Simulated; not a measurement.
# PdC3H3O2, PBE: a self-consistent calculation at fixed positions

Program: an electronic-structure code (development build), plane waves with its own PAW datasets. The system is an isolated atom, molecule or cluster in a periodic box.

## Input

Lengths are in Å, energies in eV and positions fractional. Keys for the starting density, mixing and convergence are left out.

```yaml
crystal:
  lattice:
    - [16.595025, 0.0, 0.0]
    - [0.0, 12.986063, 0.0]
    - [0.0, 0.0, 16.173076]
  atoms:
    - { symbol: Pd, position: [0.50008354, 0.510025573, 0.452266776], spin: 1 }
    - { symbol: C, position: [0.380302485, 0.492007028, 0.392808427] }
    - { symbol: H, position: [0.368364783, 0.430130745, 0.366187573] }
    - { symbol: H, position: [0.336589124, 0.519347315, 0.434081071] }
    - { symbol: H, position: [0.375855874, 0.562456938, 0.346130736] }
    - { symbol: C, position: [0.598064362, 0.549842967, 0.383772335] }
    - { symbol: O, position: [0.663410876, 0.569869255, 0.345370606] }
    - { symbol: C, position: [0.500902951, 0.474076425, 0.580218005] }
    - { symbol: O, position: [0.520048852, 0.445734878, 0.654629394] }
kpoints:
  mp_grid: { grid: [1, 1, 1], shift: [0.0, 0.0, 0.0] }
magnetization:
  spin_polarized: true
scf:
  occupations: { method: gaussian, width: 0.0183 }
hamiltonian:
  pseudopotentials: { kind: paw }
  xc: pbe
basis:
  ecutwfc: 420
```

## Result

- Free energy: -8901.6898 eV per cell, -989.0766 eV per atom (its zero depends on the PAW datasets)
- Energy extrapolated to zero smearing: -8901.6898 eV per cell
- Valence electrons: 45
- k-points at the start of the run: 1
- Spin: collinear
- Total spin moment of the cell: about 1.0 μB

Electrons near each atom are the smooth valence density's integral over a sphere (radii in Å: Pd 1.40, C 1.06, H 0.66, O 0.95). The spheres may overlap, only waves up to 11 Å⁻¹ are summed, and the values aren't ionic charges. The spin moments are the program's own, from other spheres that don't overlap.

| Atom | Electrons | Spin moment, μB |
|---|---|---|
| Pd 1 | 17.27 | 0.14 |
| C 2 | 4.42 | 0.06 |
| H 3 | 1.09 | 0.00 |
| H 4 | 0.93 | 0.00 |
| H 5 | 0.76 | 0.00 |
| C 6 | 4.17 | 0.02 |
| O 7 | 5.72 | 0.03 |
| C 8 | 4.03 | 0.01 |
| O 9 | 5.69 | 0.02 |

Long-wave Fourier components of the smooth valence density, as its integral over the cell times exp(-iG·r), in electrons:

| h k l | d, Å | Re | Im |
|---|---|---|---|
| 1 0 0 | 16.595 | -38.5 | 3.26 |
| 0 0 1 | 16.173 | -35.0 | -10.3 |
| 0 1 0 | 12.986 | -42.5 | 2.07 |
| 1 0 1 | 11.582 | 32.7 | 4.77 |
| 1 0 -1 | 11.582 | 28.7 | -7.31 |
| 1 1 0 | 10.227 | 33.9 | -3.33 |
| 1 -1 0 | 10.227 | 39.2 | -2.03 |
| 0 1 1 | 10.126 | 38.3 | 8.07 |
| 0 1 -1 | 10.126 | 28.3 | -11.2 |
| 1 1 1 | 8.644 | -33.1 | -1.63 |
| 1 1 -1 | 8.644 | -22.3 | 4.98 |
| 1 -1 1 | 8.644 | -28.7 | -7.96 |
| 1 -1 -1 | 8.644 | -33.1 | 8.42 |
| 2 0 0 | 8.297 | 24.4 | -3.62 |

This state isn't known to be the ground state.
